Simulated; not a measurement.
# CsO10Ba2Be3, a composed functional: a self-consistent calculation at fixed positions

Program: an electronic-structure code (development build), plane waves with its own PAW datasets. The cell is a known structure type with other elements put in, then strained and with its atoms displaced. It was generated, and needn't be a real material.

## Input

Lengths are in Å, energies in eV and positions fractional. Keys for the starting density, mixing and convergence are left out.

```yaml
crystal:
  lattice:
    - [3.808612, 0.049016, 0.068001]
    - [0.049016, 3.948216, -0.042507]
    - [0.266408, -0.16653, 14.933688]
  atoms:
    - { symbol: Cs, position: [0.51223, 0.493791, 0.49412] }
    - { symbol: O, position: [0.984909, 0.971511, 0.4125] }
    - { symbol: O, position: [0.025074, 0.962096, 0.595595] }
    - { symbol: O, position: [0.009603, 0.500259, 0.26451] }
    - { symbol: O, position: [0.49639, 0.989089, 0.271841] }
    - { symbol: O, position: [0.015124, 0.53088, 0.738299] }
    - { symbol: O, position: [0.450131, 0.997405, 0.720162] }
    - { symbol: Ba, position: [0.485192, 0.48545, 0.137938] }
    - { symbol: Ba, position: [0.479642, 0.523517, 0.849795] }
    - { symbol: Be, position: [0.019193, 0.003793, 0.285865] }
    - { symbol: Be, position: [0.984342, 0.986831, 0.707894] }
    - { symbol: O, position: [0.994029, 0.962771, 0.115244] }
    - { symbol: O, position: [0.991083, 0.017417, 0.880942] }
    - { symbol: O, position: [0.003816, 0.488101, 0.982065] }
    - { symbol: O, position: [0.477638, 0.984545, 0.007272] }
    - { symbol: Be, position: [0.012097, 0.991917, 0.003226] }
kpoints:
  mp_grid: { grid: [5, 5, 2], shift: [0.5, 0.5, 0.0] }
magnetization:
  spin_polarized: false
scf:
  occupations: { method: gaussian, width: 0.2879 }
  lower_state_search: "off"
hamiltonian:
  pseudopotentials: { kind: paw }
  xc: { exchange: { rpbe: 0.4, b88: 0.6 }, correlation: pbesol }
basis:
  ecutwfc: 420
```

## Result

- Free energy: -23630.0547 eV per cell, -1476.8784 eV per atom (its zero depends on the PAW datasets)
- Energy extrapolated to zero smearing: -23629.5365 eV per cell
- Valence electrons: 95
- k-points at the start of the run: 26
- Spin: not polarised

Electrons near each atom are the smooth valence density's integral over a sphere (radii in Å: Cs 1.40, O 0.95, Ba 1.40, Be 1.31). The spheres may overlap, only waves up to 11 Å⁻¹ are summed, and the values aren't ionic charges.

| Atom | Electrons |
|---|---|
| Cs 1 | 6.70 |
| O 2 | 5.34 |
| O 3 | 5.38 |
| O 4 | 5.43 |
| O 5 | 5.43 |
| O 6 | 5.46 |
| O 7 | 5.44 |
| Ba 8 | 7.44 |
| Ba 9 | 7.47 |
| Be 10 | 2.06 |
| Be 11 | 2.61 |
| O 12 | 5.54 |
| O 13 | 5.46 |
| O 14 | 5.44 |
| O 15 | 5.48 |
| Be 16 | 3.01 |

Long-wave Fourier components of the smooth valence density, as its integral over the cell times exp(-iG·r), in electrons:

| h k l | d, Å | Re | Im |
|---|---|---|---|
| 0 0 1 | 14.924 | 11.9 | 0.79 |
| 0 0 2 | 7.462 | -2.77 | 0.27 |
| 0 0 3 | 4.975 | -1.37 | -0.98 |
| 0 1 0 | 3.946 | 7.44 | 4.50 |
| 0 1 -1 | 3.837 | -2.20 | -0.45 |
| 1 0 0 | 3.806 | 8.20 | -3.99 |
| 0 1 1 | 3.794 | -3.66 | -1.44 |
| 0 0 4 | 3.731 | 7.49 | 1.22 |
| 1 0 1 | 3.720 | 0.80 | 0.36 |
| 1 0 -1 | 3.656 | -3.56 | -2.12 |
| 0 1 -2 | 3.522 | 1.82 | 1.79 |
| 0 1 2 | 3.457 | 4.17 | -2.98 |
| 1 0 2 | 3.441 | 0.42 | 3.54 |
| 1 0 -2 | 3.342 | 3.61 | 0.26 |

This state isn't known to be the ground state.
